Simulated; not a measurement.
# RuSr2H6, PBE: a self-consistent calculation at fixed positions

Program: an electronic-structure code (development build), plane waves with its own PAW datasets. The cell is strained, with displaced atoms. It was generated, and needn't be a real material.

## Input

Lengths are in Å, energies in eV and positions fractional. Keys for the starting density, mixing and convergence are left out.

```yaml
crystal:
  lattice:
    - [0.093112, 3.872758, 3.747313]
    - [3.992147, 0.04228, 3.798145]
    - [4.09213, 4.023573, -0.057703]
  atoms:
    - { symbol: Ru, position: [0.017655, 0.995495, 0.996463] }
    - { symbol: Sr, position: [0.262213, 0.236472, 0.256494] }
    - { symbol: Sr, position: [0.74803, 0.748806, 0.761101] }
    - { symbol: H, position: [0.783106, 0.203409, 0.217433] }
    - { symbol: H, position: [0.224309, 0.768043, 0.224788] }
    - { symbol: H, position: [0.230741, 0.780626, 0.780951] }
    - { symbol: H, position: [0.7857, 0.223811, 0.77156] }
    - { symbol: H, position: [0.218686, 0.21106, 0.786309] }
    - { symbol: H, position: [0.78292, 0.779722, 0.219754] }
kpoints:
  mp_grid: { grid: [4, 4, 4], shift: [0.0, 0.5, 0.0] }
magnetization:
  spin_polarized: false
scf:
  occupations: { method: fermi_dirac }
  lower_state_search: "off"
hamiltonian:
  pseudopotentials: { kind: paw }
  xc: pbe
basis:
  ecutwfc: 420
```

## Result

- Free energy: -13067.3283 eV per cell, -1451.9254 eV per atom (its zero depends on the PAW datasets)
- Energy extrapolated to zero smearing: -13067.3283 eV per cell
- Valence electrons: 42
- k-points at the start of the run: 32
- Spin: not polarised

Electrons near each atom are the smooth valence density's integral over a sphere (radii in Å: Ru 1.40, Sr 1.40, H 0.66). The spheres may overlap, only waves up to 11 Å⁻¹ are summed, and the values aren't ionic charges.

| Atom | Electrons |
|---|---|
| Ru 1 | 15.66 |
| Sr 2 | 7.99 |
| Sr 3 | 7.99 |
| H 4 | 0.68 |
| H 5 | 0.68 |
| H 6 | 0.68 |
| H 7 | 0.66 |
| H 8 | 0.74 |
| H 9 | 0.68 |

Long-wave Fourier components of the smooth valence density, as its integral over the cell times exp(-iG·r), in electrons:

| h k l | d, Å | Re | Im |
|---|---|---|---|
| 0 0 1 | 4.626 | 14.1 | 0.28 |
| 1 1 1 | 4.534 | 13.9 | -0.75 |
| 0 1 0 | 4.477 | 14.3 | 0.43 |
| 1 0 0 | 4.397 | 12.9 | -1.41 |
| 0 1 1 | 3.992 | 1.63 | 0.72 |
| 1 0 1 | 3.922 | 1.58 | -0.09 |
| 1 1 0 | 3.800 | 1.57 | -1.20 |
| 1 1 2 | 2.869 | 16.8 | -1.27 |
| 0 1 -1 | 2.768 | 16.0 | 0.88 |
| 1 0 -1 | 2.754 | 15.9 | -1.00 |
| 1 2 1 | 2.752 | 16.0 | -0.33 |
| 1 -1 0 | 2.732 | 15.7 | -1.73 |
| 2 1 1 | 2.692 | 15.4 | -2.08 |
| 0 1 2 | 2.432 | 6.74 | 0.55 |

This state isn't known to be the ground state.
